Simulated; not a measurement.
# Zn3K3F7LiP, PBE: a self-consistent calculation at fixed positions

Program: an electronic-structure code (development build), plane waves with its own PAW datasets. The cell is a stack of two films. It was generated, and needn't be a real material.

## Input

Lengths are in Å, energies in eV and positions fractional. Keys for the starting density, mixing and convergence are left out.

```yaml
crystal:
  lattice:
    - [4.326549, -0.110799, 0.044047]
    - [0.110799, -3.920084, -0.091153]
    - [0.149664, 0.309719, 13.366886]
  atoms:
    - { symbol: Zn, position: [0.715041, 0.711736, 0.542994] }
    - { symbol: Zn, position: [0.245963, 0.213651, 0.057093] }
    - { symbol: K, position: [0.198675, 0.234446, 0.690826] }
    - { symbol: F, position: [0.732187, 0.746988, 0.670672] }
    - { symbol: F, position: [0.746864, 0.748966, 0.419948] }
    - { symbol: F, position: [0.22515, 0.232828, 0.239951] }
    - { symbol: K, position: [0.733075, 0.752412, 0.20681] }
    - { symbol: K, position: [0.173198, 0.237424, 0.408597] }
    - { symbol: F, position: [0.729723, 0.259816, 0.544939] }
    - { symbol: F, position: [0.224149, 0.684861, 0.555865] }
    - { symbol: F, position: [0.230237, 0.753391, 0.071139] }
    - { symbol: F, position: [0.693524, 0.163643, 0.070832] }
    - { symbol: Li, position: [0.887673, 0.385503, 0.943437] }
    - { symbol: Zn, position: [0.354497, 0.911023, 0.94201] }
    - { symbol: P, position: [0.834123, 0.873862, 0.846415] }
kpoints:
  mp_grid: { grid: [4, 5, 2], shift: [0.0, 0.0, 0.5] }
magnetization:
  spin_polarized: false
scf:
  occupations: { method: fermi_dirac }
  lower_state_search: "off"
hamiltonian:
  pseudopotentials: { kind: paw }
  xc: pbe
basis:
  ecutwfc: 420
```

## Result

- Free energy: -21193.9070 eV per cell, -1412.9271 eV per atom (its zero depends on the PAW datasets)
- Energy extrapolated to zero smearing: -21193.8808 eV per cell
- Valence electrons: 120
- k-points at the start of the run: 20
- Spin: not polarised

Electrons near each atom are the smooth valence density's integral over a sphere (radii in Å: Zn 1.40, K 1.40, F 0.96, Li 1.40, P 1.39). The spheres may overlap, only waves up to 11 Å⁻¹ are summed, and the values aren't ionic charges.

| Atom | Electrons |
|---|---|
| Zn 1 | 13.47 |
| Zn 2 | 12.15 |
| K 3 | 7.86 |
| F 4 | 6.77 |
| F 5 | 6.83 |
| F 6 | 6.68 |
| K 7 | 7.84 |
| K 8 | 7.93 |
| F 9 | 6.80 |
| F 10 | 6.73 |
| F 11 | 6.80 |
| F 12 | 6.72 |
| Li 13 | 3.16 |
| Zn 14 | 11.89 |
| P 15 | 4.31 |

Long-wave Fourier components of the smooth valence density, as its integral over the cell times exp(-iG·r), in electrons:

| h k l | d, Å | Re | Im |
|---|---|---|---|
| 0 0 1 | 13.354 | -1.74 | -2.62 |
| 0 0 2 | 6.677 | 29.7 | -21.2 |
| 0 0 3 | 4.451 | 2.85 | 2.85 |
| 1 0 0 | 4.321 | -1.12 | -3.47 |
| 1 0 1 | 4.139 | -10.6 | -23.8 |
| 1 0 -1 | 4.083 | 0.26 | -22.2 |
| 0 1 0 | 3.913 | 10.5 | 5.70 |
| 0 1 -1 | 3.804 | 24.9 | -10.9 |
| 0 1 1 | 3.708 | 7.72 | -11.7 |
| 1 0 2 | 3.667 | -3.25 | 0.86 |
| 1 0 -2 | 3.590 | -8.83 | -3.33 |
| 0 1 -2 | 3.448 | 3.33 | 0.67 |
| 0 0 4 | 3.338 | 6.11 | -2.65 |
| 0 1 2 | 3.308 | 2.26 | 9.70 |

This state isn't known to be the ground state.
